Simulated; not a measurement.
# HfMn2F6, a composed functional: a self-consistent calculation at fixed positions

Program: an electronic-structure code (development build), plane waves with its own PAW datasets. The cell is a known structure type with other elements put in, at an estimated volume. It was generated, and needn't be a real material.

## Input

Lengths are in Å, energies in eV and positions fractional. Keys for the starting density, mixing and convergence are left out.

```yaml
crystal:
  lattice:
    - [2.50061152, 4.33118285, 0.0]
    - [-2.50061152, 4.33118285, 0.0]
    - [0.0, 0.0, 4.6695707]
  atoms:
    - { symbol: Hf, position: [0.0, 0.0, 0.0] }
    - { symbol: Mn, position: [0.3333, 0.3334, 0.5] }
    - { symbol: Mn, position: [0.6667, 0.6666, 0.5] }
    - { symbol: F, position: [0.0, 0.3278, 0.2554] }
    - { symbol: F, position: [0.6722, 0.0, 0.2554] }
    - { symbol: F, position: [0.3278, 0.6722, 0.2554] }
    - { symbol: F, position: [0.6722, 0.3278, 0.7446] }
    - { symbol: F, position: [0.3278, 0.0, 0.7446] }
    - { symbol: F, position: [0.0, 0.6722, 0.7446] }
kpoints:
  mp_grid: { grid: [4, 4, 4], shift: [0.0, 0.0, 0.0] }
magnetization:
  spin_polarized: false
scf:
  occupations: { method: fermi_dirac, width: 0.0168 }
  lower_state_search: "off"
hamiltonian:
  pseudopotentials: { kind: paw }
  xc:
    exchange: { pbe: { weight: 1.0, kappa: 0.883, mu: 0.1249 } }
    correlation: pbesol
basis:
  ecutwfc: 420
```

## Result

- Free energy: -28143.4250 eV per cell, -3127.0472 eV per atom (its zero depends on the PAW datasets)
- Energy extrapolated to zero smearing: -28143.4166 eV per cell
- Valence electrons: 98
- k-points at the start of the run: 24
- Spin: not polarised

Electrons near each atom are the smooth valence density's integral over a sphere (radii in Å: Hf 1.40, Mn 1.40, F 0.96). The spheres may overlap, only waves up to 11 Å⁻¹ are summed, and the values aren't ionic charges.

| Atom | Electrons |
|---|---|
| Hf 1 | 24.57 |
| Mn 2 | 14.94 |
| Mn 3 | 14.94 |
| F 4 | 6.77 |
| F 5 | 6.77 |
| F 6 | 6.77 |
| F 7 | 6.77 |
| F 8 | 6.77 |
| F 9 | 6.77 |

Long-wave Fourier components of the smooth valence density, as its integral over the cell times exp(-iG·r), in electrons:

| h k l | d, Å | Re | Im |
|---|---|---|---|
| 0 0 1 | 4.670 | -5.27 | 0.00 |
| 0 1 0 | 4.331 | 9.15 | 0.00 |
| 1 0 0 | 4.331 | 9.17 | 0.00 |
| 1 1 0 | 4.331 | 9.17 | 0.00 |
| 0 1 1 | 3.175 | 28.8 | 0.00 |
| 0 1 -1 | 3.175 | 28.8 | 0.00 |
| 1 0 1 | 3.175 | 28.8 | 0.00 |
| 1 0 -1 | 3.175 | 28.8 | 0.00 |
| 1 1 1 | 3.175 | 28.8 | 0.00 |
| 1 1 -1 | 3.175 | 28.8 | 0.00 |
| 1 2 0 | 2.501 | 19.3 | 0.00 |
| 1 -1 0 | 2.501 | 19.3 | 0.00 |
| 2 1 0 | 2.501 | 19.3 | 0.00 |
| 0 0 2 | 2.335 | 4.55 | 0.00 |

This state isn't known to be the ground state.
